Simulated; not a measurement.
# Cd4Au3Eu4, PBE: a self-consistent calculation at fixed positions

Program: an electronic-structure code (development build), plane waves with its own PAW datasets. The cell is a crystal's, with a point defect. It was generated, and needn't be a real material.

## Input

Lengths are in Å, energies in eV and positions fractional. Keys for the starting density, mixing and convergence are left out.

```yaml
crystal:
  lattice:
    - [7.579835, -0.079616, 0.025969]
    - [-0.047503, 4.325157, -0.00617]
    - [0.030212, -0.012031, 8.878795]
  atoms:
    - { symbol: Cd, position: [0.141072, 0.253132, 0.063837] }
    - { symbol: Cd, position: [0.361947, 0.75235, 0.557427] }
    - { symbol: Cd, position: [0.652305, 0.254563, 0.436772] }
    - { symbol: Cd, position: [0.858669, 0.73566, 0.936107] }
    - { symbol: Au, position: [0.265404, 0.251431, 0.370265] }
    - { symbol: Au, position: [0.238291, 0.744042, 0.872525] }
    - { symbol: Au, position: [0.738289, 0.751206, 0.624812] }
    - { symbol: Eu, position: [0.034429, 0.239912, 0.687164] }
    - { symbol: Eu, position: [0.45757, 0.773437, 0.189138] }
    - { symbol: Eu, position: [0.537389, 0.241976, 0.813608] }
    - { symbol: Eu, position: [0.964569, 0.746258, 0.316591] }
kpoints:
  mp_grid: { grid: [3, 4, 2], shift: [0.0, 0.0, 0.0] }
magnetization:
  spin_polarized: false
scf:
  occupations: { method: fermi_dirac }
  lower_state_search: "off"
hamiltonian:
  pseudopotentials: { kind: paw }
  xc: pbe
basis:
  ecutwfc: 420
```

## Result

- Free energy: -107510.9283 eV per cell, -9773.7208 eV per atom (its zero depends on the PAW datasets)
- Energy extrapolated to zero smearing: -107509.1427 eV per cell
- Valence electrons: 205
- k-points at the start of the run: 14
- Spin: not polarised

Electrons near each atom are the smooth valence density's integral over a sphere (radii in Å: Cd 1.40, Au 1.40, Eu 1.40). The spheres may overlap, only waves up to 11 Å⁻¹ are summed, and the values aren't ionic charges.

| Atom | Electrons |
|---|---|
| Cd 1 | 18.79 |
| Cd 2 | 18.81 |
| Cd 3 | 18.80 |
| Cd 4 | 18.74 |
| Au 5 | 17.90 |
| Au 6 | 17.88 |
| Au 7 | 17.90 |
| Eu 8 | 14.71 |
| Eu 9 | 14.71 |
| Eu 10 | 14.71 |
| Eu 11 | 14.69 |

Long-wave Fourier components of the smooth valence density, as its integral over the cell times exp(-iG·r), in electrons:

| h k l | d, Å | Re | Im |
|---|---|---|---|
| 0 0 1 | 8.879 | -13.3 | 11.9 |
| 1 0 0 | 7.578 | -0.69 | -16.8 |
| 1 0 1 | 5.784 | 9.31 | -11.6 |
| 1 0 -1 | 5.745 | 35.3 | -14.0 |
| 0 0 2 | 4.439 | 10.1 | 16.7 |
| 0 1 0 | 4.324 | 0.35 | 14.7 |
| 0 1 -1 | 3.892 | 10.3 | 9.24 |
| 0 1 1 | 3.884 | -12.3 | 8.24 |
| 1 0 2 | 3.842 | 0.50 | 2.61 |
| 1 0 -2 | 3.819 | 0.18 | 0.84 |
| 1 -1 0 | 3.791 | 9.89 | -1.50 |
| 2 0 0 | 3.789 | -14.3 | 0.10 |
| 1 1 0 | 3.722 | -15.2 | -0.83 |
| 1 -1 1 | 3.494 | 8.54 | -8.95 |

This state isn't known to be the ground state.
